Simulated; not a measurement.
# S6P2Hg2, PBE with spin-orbit coupling: a self-consistent calculation at fixed positions

Program: an electronic-structure code (development build), plane waves with its own PAW datasets. The cell is strained, with displaced atoms. It was generated, and needn't be a real material.

## Input

Lengths are in Å, energies in eV and positions fractional. Keys for the starting density, mixing and convergence are left out.

```yaml
crystal:
  lattice:
    - [6.482321, 0.007291, -0.076952]
    - [-3.156201, 5.631374, 0.038506]
    - [-2.081307, -2.017956, 6.745446]
  atoms:
    - { symbol: S, position: [0.077212, 0.346642, 0.195096] }
    - { symbol: S, position: [0.930015, 0.672462, 0.819106] }
    - { symbol: S, position: [0.291755, 0.248081, 0.733426] }
    - { symbol: S, position: [0.712483, 0.749815, 0.263961] }
    - { symbol: S, position: [0.49187, 0.124195, 0.272083] }
    - { symbol: S, position: [0.497686, 0.86463, 0.722894] }
    - { symbol: P, position: [0.456321, 0.437774, 0.335189] }
    - { symbol: P, position: [0.545257, 0.555543, 0.669481] }
    - { symbol: Hg, position: [0.878882, 0.242621, 0.656322] }
    - { symbol: Hg, position: [0.11598, 0.737041, 0.332961] }
kpoints:
  mp_grid: { grid: [4, 4, 3], shift: [0.5, 0.5, 0.0] }
magnetization:
  noncollinear: true
  spin_orbit: true
scf:
  occupations: { method: fermi_dirac }
hamiltonian:
  pseudopotentials: { kind: paw_fr }
  xc: pbe
basis:
  ecutwfc: 420
```

## Result

- Free energy: -34633.4007 eV per cell, -3463.3401 eV per atom (its zero depends on the PAW datasets)
- Energy extrapolated to zero smearing: -34633.4007 eV per cell
- Valence electrons: 86
- k-points at the start of the run: 24
- Spin: spinor wavefunctions, with every site's spin moment under 0.01 μB

Electrons near each atom are the smooth valence density's integral over a sphere (radii in Å: S 1.32, P 1.39, Hg 1.40). The spheres may overlap, only waves up to 11 Å⁻¹ are summed, and the values aren't ionic charges.

| Atom | Electrons |
|---|---|
| S 1 | 5.34 |
| S 2 | 5.28 |
| S 3 | 5.33 |
| S 4 | 5.28 |
| S 5 | 5.23 |
| S 6 | 5.22 |
| P 7 | 5.01 |
| P 8 | 5.08 |
| Hg 9 | 18.44 |
| Hg 10 | 18.50 |

Long-wave Fourier components of the smooth valence density, as the integral over the cell of the density times exp(-iG·r), in electrons:

| h k l | d, Å | Re | Im |
|---|---|---|---|
| 0 0 1 | 6.721 | -21.5 | -0.77 |
| 1 -1 0 | 5.537 | -14.5 | 0.75 |
| 0 1 0 | 5.398 | -5.55 | 0.36 |
| 1 0 -1 | 5.227 | 11.0 | 0.31 |
| 1 0 0 | 5.204 | 15.0 | 0.00 |
| 0 1 -1 | 4.961 | -20.8 | -0.62 |
| 1 -1 -1 | 4.559 | 24.8 | -3.21 |
| 1 -1 1 | 4.036 | -7.40 | 0.10 |
| 0 1 1 | 3.719 | 19.6 | 2.94 |
| 1 0 -2 | 3.523 | -18.2 | 1.14 |
| 1 0 1 | 3.502 | -19.1 | -1.29 |
| 0 0 2 | 3.360 | -30.0 | -0.64 |
| 0 1 -2 | 3.311 | 26.6 | 0.08 |
| 1 1 -1 | 3.266 | -30.3 | -1.56 |

This state isn't known to be the ground state.
